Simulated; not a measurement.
# LaAs3Pd, PBE: a self-consistent calculation at fixed positions

Program: an electronic-structure code (development build), plane waves with its own PAW datasets. The cell is a known structure type with other elements put in, then strained and with its atoms displaced. It was generated, and needn't be a real material.

## Input

Lengths are in Å, energies in eV and positions fractional. Keys for the starting density, mixing and convergence are left out.

```yaml
crystal:
  lattice:
    - [0.058545, 4.932836, -0.04188]
    - [4.678202, 0.058545, -0.015601]
    - [2.388207, 2.548929, -6.226153]
  atoms:
    - { symbol: La, position: [0.605853, 0.642735, 0.770087] }
    - { symbol: As, position: [0.735333, 0.260936, 0.482054] }
    - { symbol: As, position: [0.269357, 0.74713, 0.507072] }
    - { symbol: Pd, position: [0.021906, 0.007954, 0.988626] }
    - { symbol: As, position: [0.416337, 0.418682, 0.200981] }
kpoints:
  mp_grid: { grid: [4, 4, 3], shift: [0.5, 0.0, 0.5] }
magnetization:
  spin_polarized: false
scf:
  occupations: { method: fermi_dirac, width: 0.0235 }
  lower_state_search: "off"
hamiltonian:
  pseudopotentials: { kind: paw }
  xc: pbe
basis:
  ecutwfc: 420
```

## Result

- Free energy: -27789.6832 eV per cell, -5557.9366 eV per atom (its zero depends on the PAW datasets)
- Energy extrapolated to zero smearing: -27789.6811 eV per cell
- Valence electrons: 74
- k-points at the start of the run: 24
- Spin: not polarised

Electrons near each atom are the smooth valence density's integral over a sphere (radii in Å: La 1.40, As 1.40, Pd 1.40). The spheres may overlap, only waves up to 11 Å⁻¹ are summed, and the values aren't ionic charges.

| Atom | Electrons |
|---|---|
| La 1 | 8.33 |
| As 2 | 13.77 |
| As 3 | 13.75 |
| Pd 4 | 16.90 |
| As 5 | 13.76 |

Long-wave Fourier components of the smooth valence density, as its integral over the cell times exp(-iG·r), in electrons:

| h k l | d, Å | Re | Im |
|---|---|---|---|
| 0 0 1 | 6.197 | -5.57 | -4.26 |
| 1 0 1 | 4.609 | 5.40 | 2.57 |
| 1 0 0 | 4.555 | -3.96 | -3.99 |
| 0 1 1 | 4.385 | -0.75 | 5.19 |
| 0 1 0 | 4.367 | -1.15 | -1.52 |
| 1 1 1 | 3.435 | 6.76 | -4.40 |
| 1 -1 0 | 3.353 | 6.78 | -0.08 |
| 1 0 2 | 3.193 | 13.8 | 5.93 |
| 1 0 -1 | 3.141 | 16.8 | -8.96 |
| 0 1 2 | 3.106 | 20.3 | 6.71 |
| 0 0 2 | 3.098 | 19.6 | -1.91 |
| 0 1 -1 | 3.087 | 19.2 | -8.66 |
| 1 1 2 | 3.026 | 33.2 | -6.02 |
| 1 1 0 | 2.984 | 36.4 | 1.54 |

This state isn't known to be the ground state.
